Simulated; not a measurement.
# I2Cd4As6, r2SCAN: a self-consistent calculation at fixed positions

Program: an electronic-structure code (development build), plane waves with its own PAW datasets. The cell is a slab in vacuum. It was generated, and needn't be a real material.

## Input

Lengths are in Å, energies in eV and positions fractional. Keys for the starting density, mixing and convergence are left out.

```yaml
crystal:
  lattice:
    - [7.821616, 0.0, 0.0]
    - [0.758576, 6.457067, 0.0]
    - [0.0, 0.0, 16.104335]
  atoms:
    - { symbol: I, position: [0.986902, 0.598636, 0.053805] }
    - { symbol: I, position: [0.563062, 0.744751, 0.344791] }
    - { symbol: Cd, position: [0.007604, 0.133573, 0.045385] }
    - { symbol: Cd, position: [0.555839, 0.79055, 0.156361] }
    - { symbol: Cd, position: [0.992416, 0.550434, 0.237659] }
    - { symbol: Cd, position: [0.521377, 0.21636, 0.353625] }
    - { symbol: As, position: [0.730647, 0.113744, 0.13182] }
    - { symbol: As, position: [0.238549, 0.020854, 0.16715] }
    - { symbol: As, position: [0.029167, 0.938369, 0.282584] }
    - { symbol: As, position: [0.505239, 0.405054, 0.117144] }
    - { symbol: As, position: [0.323443, 0.339646, 0.229868] }
    - { symbol: As, position: [0.815215, 0.22387, 0.267639] }
kpoints:
  mp_grid: { grid: [3, 3, 1], shift: [0.5, 0.0, 0.0] }
magnetization:
  spin_polarized: false
scf:
  occupations: { method: fermi_dirac, width: 0.01 }
  lower_state_search: "off"
hamiltonian:
  pseudopotentials: { kind: paw }
  xc: r2scan
basis:
  ecutwfc: 500
```

## Result

- Free energy: -77316.5155 eV per cell, -6443.0430 eV per atom (its zero depends on the PAW datasets)
- Energy extrapolated to zero smearing: -77316.5155 eV per cell
- Valence electrons: 204
- k-points at the start of the run: 5
- Spin: not polarised

Electrons near each atom are the smooth valence density's integral over a sphere (radii in Å: I 1.40, Cd 1.40, As 1.40). The spheres may overlap, only waves up to 11 Å⁻¹ are summed, and the values aren't ionic charges.

| Atom | Electrons |
|---|---|
| I 1 | 15.09 |
| I 2 | 15.08 |
| Cd 3 | 18.62 |
| Cd 4 | 18.69 |
| Cd 5 | 18.67 |
| Cd 6 | 18.62 |
| As 7 | 14.16 |
| As 8 | 14.02 |
| As 9 | 14.03 |
| As 10 | 14.09 |
| As 11 | 14.15 |
| As 12 | 14.17 |

Long-wave Fourier components of the smooth valence density, as its integral over the cell times exp(-iG·r), in electrons:

| h k l | d, Å | Re | Im |
|---|---|---|---|
| 0 0 1 | 16.104 | 51.2 | -154 |
| 0 0 2 | 8.052 | -55.6 | -42.4 |
| 1 0 0 | 7.768 | 0.84 | 14.2 |
| 1 0 1 | 6.997 | 36.9 | 8.30 |
| 1 0 -1 | 6.997 | 18.1 | -9.47 |
| 0 1 0 | 6.457 | 10.4 | -21.9 |
| 0 1 1 | 5.993 | -14.4 | -13.4 |
| 0 1 -1 | 5.993 | 15.6 | 1.75 |
| 1 0 2 | 5.591 | 7.56 | -11.6 |
| 1 0 -2 | 5.591 | 15.4 | 15.1 |
| 0 0 3 | 5.368 | 3.81 | -4.50 |
| 1 1 0 | 5.277 | 1.85 | 3.48 |
| 0 1 2 | 5.037 | -1.98 | 2.01 |
| 0 1 -2 | 5.037 | 1.17 | 3.28 |

This state isn't known to be the ground state.
